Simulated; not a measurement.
# Ba, PBE: a self-consistent calculation at fixed positions

Program: an electronic-structure code (development build), plane waves with its own PAW datasets. The system is an isolated atom, molecule or cluster in a periodic box.

## Input

Lengths are in Å, energies in eV and positions fractional. Keys for the starting density, mixing and convergence are left out.

```yaml
crystal:
  lattice:
    - [9.656139, 0.0, 0.0]
    - [0.0, 8.484294, 0.0]
    - [0.0, 0.0, 8.920116]
  atoms:
    - { symbol: Ba, position: [0.910967, 0.802056, 0.289371] }
kpoints:
  mp_grid: { grid: [1, 1, 1], shift: [0.0, 0.0, 0.0] }
magnetization:
  spin_polarized: false
scf:
  occupations: { method: fermi_dirac, width: 0.0229 }
  lower_state_search: "off"
hamiltonian:
  pseudopotentials: { kind: paw }
  xc: pbe
basis:
  ecutwfc: 420
```

## Result

- Free energy: -5947.9256 eV per cell, -5947.9256 eV per atom (its zero depends on the PAW datasets)
- Energy extrapolated to zero smearing: -5947.9256 eV per cell
- Valence electrons: 10
- k-points at the start of the run: 1
- Spin: not polarised

Electrons near each atom are the smooth valence density's integral over a sphere (radii in Å: Ba 1.40). The spheres may overlap, only waves up to 11 Å⁻¹ are summed, and the values aren't ionic charges.

| Atom | Electrons |
|---|---|
| Ba 1 | 7.19 |

Long-wave Fourier components of the smooth valence density, as its integral over the cell times exp(-iG·r), in electrons:

| h k l | d, Å | Re | Im |
|---|---|---|---|
| 1 0 0 | 9.656 | 7.26 | 4.54 |
| 0 0 1 | 8.920 | -2.04 | -8.06 |
| 0 1 0 | 8.484 | 2.61 | 7.70 |
| 1 0 1 | 6.552 | 2.25 | -6.97 |
| 1 0 -1 | 6.552 | -5.29 | 5.07 |
| 1 1 0 | 6.374 | -1.65 | 6.99 |
| 1 -1 0 | 6.374 | 5.57 | -4.54 |
| 0 1 1 | 6.148 | 5.90 | -3.82 |
| 0 1 -1 | 6.148 | -7.00 | 0.56 |
| 1 1 1 | 5.186 | 6.31 | -0.09 |
| 1 1 -1 | 5.186 | -5.60 | -2.91 |
| 1 -1 1 | 5.186 | -5.06 | -3.76 |
| 1 -1 -1 | 5.186 | 2.67 | 5.72 |
| 2 0 0 | 4.828 | 2.64 | 5.44 |

This state isn't known to be the ground state.
